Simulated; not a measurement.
# CeSb, PBE0: a self-consistent calculation at fixed positions

Program: an electronic-structure code (development build), plane waves with its own PAW datasets. The cell matches entry 9008615 of the Crystallography Open Database, at 1.019 times its volume per atom.

## Input

Lengths are in Å, energies in eV and positions fractional. Keys for the starting density, mixing and convergence are left out.

```yaml
crystal:
  lattice:
    - [0.0, 3.21958591, 3.21958591]
    - [3.21958591, 0.0, 3.21958591]
    - [3.21958591, 3.21958591, 0.0]
  atoms:
    - { symbol: Ce, position: [0.0, 0.0, 0.0], spin: 1.0 }
    - { symbol: Sb, position: [0.5, 0.5, 0.5], spin: 0.0 }
kpoints:
  mp_grid: { grid: [5, 5, 5], shift: [0, 0, 0] }
magnetization:
  spin_polarized: true
scf:
  occupations: { method: fermi_dirac, width: 0.0394 }
hamiltonian:
  pseudopotentials: { kind: paw }
  xc: pbe0
basis:
  ecutwfc: 420
```

## Result

- Free energy: -13068.6626 eV per cell, -6534.3313 eV per atom (its zero depends on the PAW datasets)
- Energy extrapolated to zero smearing: -13068.6626 eV per cell
- Valence electrons: 27
- k-points at the start of the run: 10
- Spin: collinear
- Total spin moment of the cell: about 1.1 μB

Electrons near each atom are the smooth valence density's integral over a sphere (radii in Å: Ce 1.40, Sb 1.40). The spheres may overlap, only waves up to 11 Å⁻¹ are summed, and the values aren't ionic charges. The spin moments are the program's own, from other spheres that don't overlap.

| Atom | Electrons | Spin moment, μB |
|---|---|---|
| Ce 1 | 9.22 | 1.01 |
| Sb 2 | 13.29 | -0.02 |

Long-wave Fourier components of the smooth valence density, as its integral over the cell times exp(-iG·r), in electrons:

| h k l | d, Å | Re | Im |
|---|---|---|---|
| 0 0 1 | 3.718 | -4.37 | 0.00 |
| 0 1 0 | 3.718 | -4.37 | 0.00 |
| 1 0 0 | 3.718 | -4.37 | 0.00 |
| 1 1 1 | 3.718 | -4.37 | 0.00 |
| 0 1 1 | 3.220 | 14.5 | 0.00 |
| 1 0 1 | 3.220 | 14.5 | 0.00 |
| 1 1 0 | 3.220 | 14.5 | 0.00 |
| 0 1 -1 | 2.277 | 9.25 | 0.00 |
| 1 0 -1 | 2.277 | 9.25 | 0.00 |
| 1 1 2 | 2.277 | 9.25 | 0.00 |
| 1 2 1 | 2.277 | 9.25 | 0.00 |
| 1 -1 0 | 2.277 | 9.25 | 0.00 |
| 2 1 1 | 2.277 | 9.25 | 0.00 |
| 0 1 2 | 1.942 | -4.17 | 0.00 |

This state isn't known to be the ground state. A hybrid can settle in a wrong state on a partly filled d or f shell, so these values are doubtful.
